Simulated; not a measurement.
# Ge4S4, a composed functional: a self-consistent calculation at fixed positions

Program: an electronic-structure code (development build), plane waves with its own PAW datasets. The cell is a known structure type with other elements put in, then strained and with its atoms displaced. It was generated, and needn't be a real material.

## Input

Lengths are in Å, energies in eV and positions fractional. Keys for the starting density, mixing and convergence are left out.

```yaml
crystal:
  lattice:
    - [4.225085, 0.085444, -0.04675]
    - [0.210113, 10.313998, -0.132011]
    - [-0.040906, -0.046972, 3.908062]
  atoms:
    - { symbol: Ge, position: [0.145306, 0.127839, 0.269354] }
    - { symbol: Ge, position: [0.900305, 0.878547, 0.750819] }
    - { symbol: Ge, position: [0.607648, 0.391485, 0.74703] }
    - { symbol: Ge, position: [0.372481, 0.627234, 0.269292] }
    - { symbol: S, position: [0.479988, 0.858694, 0.306238] }
    - { symbol: S, position: [0.503961, 0.136228, 0.742184] }
    - { symbol: S, position: [0.969222, 0.648663, 0.73897] }
    - { symbol: S, position: [0.998011, 0.355328, 0.27413] }
kpoints:
  mp_grid: { grid: [4, 2, 5], shift: [0.0, 0.0, 0.0] }
magnetization:
  spin_polarized: false
scf:
  occupations: { method: cold, width: 0.0582 }
  lower_state_search: "off"
hamiltonian:
  pseudopotentials: { kind: paw }
  xc: { exchange: r2scan, correlation: pbe }
basis:
  ecutwfc: 500
```

## Result

- Free energy: -20833.8027 eV per cell, -2604.2253 eV per atom (its zero depends on the PAW datasets)
- Energy extrapolated to zero smearing: -20833.8027 eV per cell
- Valence electrons: 80
- k-points at the start of the run: 22
- Spin: not polarised

Electrons near each atom are the smooth valence density's integral over a sphere (radii in Å: Ge 1.40, S 1.32). The spheres may overlap, only waves up to 11 Å⁻¹ are summed, and the values aren't ionic charges.

| Atom | Electrons |
|---|---|
| Ge 1 | 12.68 |
| Ge 2 | 12.57 |
| Ge 3 | 12.46 |
| Ge 4 | 12.57 |
| S 5 | 5.32 |
| S 6 | 5.31 |
| S 7 | 5.34 |
| S 8 | 5.34 |

Long-wave Fourier components of the smooth valence density, as its integral over the cell times exp(-iG·r), in electrons:

| h k l | d, Å | Re | Im |
|---|---|---|---|
| 0 1 0 | 10.305 | -0.29 | 0.96 |
| 0 2 0 | 5.153 | -1.63 | -0.28 |
| 1 0 0 | 4.222 | -0.61 | -2.94 |
| 1 1 0 | 3.963 | 12.9 | -0.77 |
| 0 0 1 | 3.906 | -5.01 | 0.37 |
| 1 -1 0 | 3.853 | 14.6 | -2.95 |
| 0 1 -1 | 3.683 | 0.85 | -0.16 |
| 0 1 1 | 3.624 | -1.21 | -0.66 |
| 0 3 0 | 3.435 | -1.77 | -1.81 |
| 1 2 0 | 3.332 | -28.1 | 3.29 |
| 1 -2 0 | 3.203 | 24.0 | 0.44 |
| 0 2 -1 | 3.150 | 28.5 | -1.82 |
| 0 2 1 | 3.077 | -27.5 | 4.20 |
| 1 0 -1 | 2.897 | 26.8 | 0.85 |

This state isn't known to be the ground state.
